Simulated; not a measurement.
# Sr2CoCuO6, r2SCAN: a self-consistent calculation at fixed positions

Program: an electronic-structure code (development build), plane waves with its own PAW datasets. The cell is a known structure type with other elements put in, at an estimated volume. It was generated, and needn't be a real material.

## Input

Lengths are in Å, energies in eV and positions fractional. Keys for the starting density, mixing and convergence are left out.

```yaml
crystal:
  lattice:
    - [0.00036215, 5.45216126, 0.0]
    - [5.45269001, 0.0, 0.0]
    - [2.72465049, 2.7254536, -3.87851309]
  atoms:
    - { symbol: Sr, position: [0.2477, 0.7505, 0.5028] }
    - { symbol: Sr, position: [0.7523, 0.2495, 0.4972] }
    - { symbol: Co, position: [0.0, 0.0, 0.0] }
    - { symbol: Cu, position: [0.5, 0.5, 0.0] }
    - { symbol: O, position: [0.25133, 0.23293, 0.51034] }
    - { symbol: O, position: [0.74867, 0.76707, 0.48966] }
    - { symbol: O, position: [0.20984, 0.26875, 0.009] }
    - { symbol: O, position: [0.79016, 0.73125, 0.991] }
    - { symbol: O, position: [0.27428, 0.78411, 0.98446] }
    - { symbol: O, position: [0.72572, 0.21589, 0.01554] }
kpoints:
  mp_grid: { grid: [4, 4, 5], shift: [0.0, 0.0, 0.0] }
magnetization:
  spin_polarized: false
scf:
  occupations: { method: gaussian, width: 0.121 }
  lower_state_search: "off"
hamiltonian:
  pseudopotentials: { kind: paw }
  xc: r2scan
basis:
  ecutwfc: 500
```

## Result

- Free energy: -22285.3776 eV per cell, -2228.5378 eV per atom (its zero depends on the PAW datasets)
- Energy extrapolated to zero smearing: -22285.3300 eV per cell
- Valence electrons: 92
- k-points at the start of the run: 42
- Spin: not polarised

Electrons near each atom are the smooth valence density's integral over a sphere (radii in Å: Sr 1.40, Co 1.39, Cu 1.40, O 0.95). The spheres may overlap, only waves up to 11 Å⁻¹ are summed, and the values aren't ionic charges.

| Atom | Electrons |
|---|---|
| Sr 1 | 8.00 |
| Sr 2 | 8.00 |
| Co 3 | 17.84 |
| Cu 4 | 19.24 |
| O 5 | 5.64 |
| O 6 | 5.64 |
| O 7 | 5.64 |
| O 8 | 5.64 |
| O 9 | 5.64 |
| O 10 | 5.64 |

Long-wave Fourier components of the smooth valence density, as its integral over the cell times exp(-iG·r), in electrons:

| h k l | d, Å | Re | Im |
|---|---|---|---|
| 0 1 0 | 4.462 | 0.17 | 0.00 |
| 1 0 0 | 4.461 | -0.90 | 0.00 |
| 1 0 1 | 4.460 | 0.29 | 0.00 |
| 0 1 1 | 4.460 | -3.40 | 0.00 |
| 0 0 1 | 3.878 | 27.6 | 0.00 |
| 1 1 1 | 3.856 | 27.2 | 0.00 |
| 1 -1 0 | 3.855 | 26.9 | 0.00 |
| 1 1 0 | 2.735 | 24.8 | 0.00 |
| 1 -1 1 | 2.735 | 25.1 | 0.00 |
| 1 -1 -1 | 2.734 | 24.6 | 0.00 |
| 1 1 2 | 2.734 | 25.2 | 0.00 |
| 0 2 1 | 2.726 | 26.0 | 0.00 |
| 2 0 1 | 2.726 | 26.2 | 0.00 |
| 0 1 -1 | 2.337 | -1.33 | 0.00 |

This state isn't known to be the ground state.
